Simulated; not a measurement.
# Au2Zn4Cu2, revPBE with spin-orbit coupling: a self-consistent calculation at fixed positions

Program: an electronic-structure code (development build), plane waves with its own PAW datasets. The cell is strained, with displaced atoms. It was generated, and needn't be a real material.

## Input

Lengths are in Å, energies in eV and positions fractional. Keys for the starting density, mixing and convergence are left out.

```yaml
crystal:
  lattice:
    - [-3.021283, 5.613063, 2.800497]
    - [3.176376, 0.007504, 2.940583]
    - [3.206279, 2.91023, -0.022399]
  atoms:
    - { symbol: Au, position: [0.00419, 0.983837, 0.999056] }
    - { symbol: Au, position: [0.499994, 0.497906, 0.004146] }
    - { symbol: Zn, position: [0.124746, 0.386814, 0.240099] }
    - { symbol: Zn, position: [0.631112, 0.885108, 0.229449] }
    - { symbol: Zn, position: [0.388665, 0.133049, 0.737551] }
    - { symbol: Zn, position: [0.870716, 0.634752, 0.73555] }
    - { symbol: Cu, position: [0.244788, 0.735564, 0.506724] }
    - { symbol: Cu, position: [0.746535, 0.240512, 0.512533] }
kpoints:
  mp_grid: { grid: [3, 5, 5], shift: [0.0, 0.5, 0.0] }
magnetization:
  noncollinear: true
  spin_orbit: true
scf:
  occupations: { method: gaussian, width: 0.0628 }
hamiltonian:
  pseudopotentials: { kind: paw_fr }
  xc: revpbe
basis:
  ecutwfc: 420
```

## Result

- Free energy: -52944.1010 eV per cell, -6618.0126 eV per atom (its zero depends on the PAW datasets)
- Energy extrapolated to zero smearing: -52944.0984 eV per cell
- Valence electrons: 124
- k-points at the start of the run: 38
- Spin: spinor wavefunctions, with every site's spin moment under 0.01 μB

Electrons near each atom are the smooth valence density's integral over a sphere (radii in Å: Au 1.40, Zn 1.40, Cu 1.40). The spheres may overlap, only waves up to 11 Å⁻¹ are summed, and the values aren't ionic charges.

| Atom | Electrons |
|---|---|
| Au 1 | 18.20 |
| Au 2 | 18.23 |
| Zn 3 | 11.70 |
| Zn 4 | 11.69 |
| Zn 5 | 11.70 |
| Zn 6 | 11.69 |
| Cu 7 | 18.73 |
| Cu 8 | 18.81 |

Long-wave Fourier components of the smooth valence density, as its integral over the cell times exp(-iG·r), in electrons:

| h k l | d, Å | Re | Im |
|---|---|---|---|
| 1 0 0 | 6.661 | -0.34 | 0.76 |
| 0 1 1 | 3.780 | 1.52 | 2.21 |
| 0 1 0 | 3.569 | -0.54 | 1.29 |
| 1 0 1 | 3.537 | -1.69 | -0.60 |
| 0 0 1 | 3.487 | -4.43 | 1.64 |
| 1 1 1 | 3.444 | -4.92 | -0.38 |
| 1 -1 0 | 3.441 | -5.27 | -0.35 |
| 2 0 0 | 3.330 | -4.58 | -2.46 |
| 1 -1 -1 | 3.151 | 19.5 | 0.70 |
| 1 1 0 | 2.915 | 18.3 | 6.85 |
| 2 0 1 | 2.854 | 18.1 | -2.38 |
| 1 0 -1 | 2.778 | 0.46 | 0.58 |
| 2 -1 0 | 2.717 | 0.81 | 0.32 |
| 2 1 1 | 2.638 | 0.05 | 1.85 |

This state isn't known to be the ground state.
